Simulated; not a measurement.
# Hg2La2Cs2Se6, PBE: a self-consistent calculation at fixed positions

Program: an electronic-structure code (development build), plane waves with its own PAW datasets. The cell is strained, with displaced atoms. It was generated, and needn't be a real material.

## Input

Lengths are in Å, energies in eV and positions fractional. Keys for the starting density, mixing and convergence are left out.

```yaml
crystal:
  lattice:
    - [4.400306, -0.011965, 0.013226]
    - [2.221536, -7.91191, -0.004864]
    - [-0.034283, -0.016645, -11.329303]
  atoms:
    - { symbol: Hg, position: [0.42578, 0.116335, 0.749098] }
    - { symbol: Hg, position: [0.584038, 0.911607, 0.253018] }
    - { symbol: La, position: [0.953706, 0.995399, 0.993511] }
    - { symbol: La, position: [0.024678, 0.99762, 0.529473] }
    - { symbol: Cs, position: [0.801996, 0.49678, 0.746876] }
    - { symbol: Cs, position: [0.269858, 0.464247, 0.239202] }
    - { symbol: Se, position: [0.394136, 0.237685, 0.952302] }
    - { symbol: Se, position: [0.637683, 0.716628, 0.441605] }
    - { symbol: Se, position: [0.618439, 0.757204, 0.048832] }
    - { symbol: Se, position: [0.318657, 0.249645, 0.553683] }
    - { symbol: Se, position: [0.056388, 0.873861, 0.744666] }
    - { symbol: Se, position: [0.950814, 0.143007, 0.255517] }
kpoints:
  mp_grid: { grid: [4, 3, 2], shift: [0.0, 0.5, 0.0] }
magnetization:
  spin_polarized: false
scf:
  occupations: { method: fermi_dirac }
  lower_state_search: "off"
hamiltonian:
  pseudopotentials: { kind: paw }
  xc: pbe
basis:
  ecutwfc: 420
```

## Result

- Free energy: -84297.1922 eV per cell, -7024.7660 eV per atom (its zero depends on the PAW datasets)
- Energy extrapolated to zero smearing: -84297.1920 eV per cell
- Valence electrons: 176
- k-points at the start of the run: 14
- Spin: not polarised

Electrons near each atom are the smooth valence density's integral over a sphere (radii in Å: Hg 1.40, La 1.40, Cs 1.40, Se 1.40). The spheres may overlap, only waves up to 11 Å⁻¹ are summed, and the values aren't ionic charges.

| Atom | Electrons |
|---|---|
| Hg 1 | 18.72 |
| Hg 2 | 18.57 |
| La 3 | 8.23 |
| La 4 | 8.27 |
| Cs 5 | 6.69 |
| Cs 6 | 6.70 |
| Se 7 | 15.15 |
| Se 8 | 14.96 |
| Se 9 | 15.08 |
| Se 10 | 15.15 |
| Se 11 | 15.15 |
| Se 12 | 14.97 |

Long-wave Fourier components of the smooth valence density, as its integral over the cell times exp(-iG·r), in electrons:

| h k l | d, Å | Re | Im |
|---|---|---|---|
| 0 0 1 | 11.329 | -0.50 | 1.63 |
| 0 1 0 | 7.906 | 51.9 | -5.25 |
| 0 1 1 | 6.492 | 20.1 | 2.62 |
| 0 1 -1 | 6.474 | -13.4 | -1.90 |
| 0 0 2 | 5.665 | -15.0 | -2.33 |
| 0 1 2 | 4.611 | -21.6 | 1.75 |
| 0 1 -2 | 4.598 | -19.3 | 6.44 |
| 1 1 0 | 4.245 | -35.6 | -1.32 |
| 1 0 0 | 4.233 | -23.2 | -0.19 |
| 1 1 -1 | 3.982 | 19.3 | 7.04 |
| 1 0 -1 | 3.974 | -32.4 | 0.89 |
| 1 1 1 | 3.969 | -17.8 | 8.92 |
| 1 0 1 | 3.957 | 19.5 | 8.53 |
| 0 2 0 | 3.953 | -23.8 | -4.49 |

This state isn't known to be the ground state.
